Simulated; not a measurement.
# HfF3, Hartree-Fock: a self-consistent calculation at fixed positions

Program: an electronic-structure code (development build), plane waves with its own PAW datasets. The system is an isolated atom, molecule or cluster in a periodic box.

## Input

Lengths are in Å, energies in eV and positions fractional. Keys for the starting density, mixing and convergence are left out.

```yaml
crystal:
  lattice:
    - [14.042338, 0.0, 0.0]
    - [0.0, 12.311195, 0.0]
    - [0.0, 0.0, 14.393297]
  atoms:
    - { symbol: Hf, position: [0.454202049, 0.455503007, 0.510694319] }
    - { symbol: F, position: [0.617527771, 0.436253694, 0.552889527] }
    - { symbol: F, position: [0.449517385, 0.559036279, 0.373146234] }
    - { symbol: F, position: [0.382472229, 0.563746306, 0.626853766] }
kpoints:
  mp_grid: { grid: [1, 1, 1], shift: [0, 0, 0] }
magnetization:
  spin_polarized: true
scf:
  occupations: { method: cold, width: 0.0721 }
hamiltonian:
  pseudopotentials: { kind: paw }
  xc: hf
basis:
  ecutwfc: 420
```

## Result

- Free energy: -17995.1015 eV per cell, -4498.7754 eV per atom (its zero depends on the PAW datasets)
- Valence electrons: 47
- k-points at the start of the run: 1
- Spin: collinear
- Total spin moment of the cell: about 1.0 μB

Electrons near each atom are the smooth valence density's integral over a sphere (radii in Å: Hf 1.40, F 0.96). The spheres may overlap, only waves up to 11 Å⁻¹ are summed, and the values aren't ionic charges. The spin moments are the program's own, from other spheres that don't overlap.

| Atom | Electrons | Spin moment, μB |
|---|---|---|
| Hf 1 | 23.03 | 0.36 |
| F 2 | 6.71 | -0.01 |
| F 3 | 6.72 | -0.01 |
| F 4 | 6.72 | -0.01 |

Long-wave Fourier components of the smooth valence density, as its integral over the cell times exp(-iG·r), in electrons:

| h k l | d, Å | Re | Im |
|---|---|---|---|
| 0 0 1 | 14.393 | -41.3 | 4.03 |
| 1 0 0 | 14.042 | -41.0 | -9.12 |
| 0 1 0 | 12.311 | -43.3 | -3.91 |
| 1 0 1 | 10.051 | 37.0 | 4.88 |
| 1 0 -1 | 10.051 | 35.5 | 9.22 |
| 0 1 1 | 9.356 | 39.4 | 1.68 |
| 0 1 -1 | 9.356 | 37.0 | 8.97 |
| 1 1 0 | 9.257 | 40.7 | 12.1 |
| 1 -1 0 | 9.257 | 35.1 | 4.80 |
| 1 1 1 | 7.786 | -37.4 | -8.21 |
| 1 1 -1 | 7.786 | -33.4 | -14.7 |
| 1 -1 1 | 7.786 | -31.0 | -1.04 |
| 1 -1 -1 | 7.786 | -32.4 | -2.42 |
| 0 0 2 | 7.197 | 27.8 | -7.45 |

This state isn't known to be the ground state.
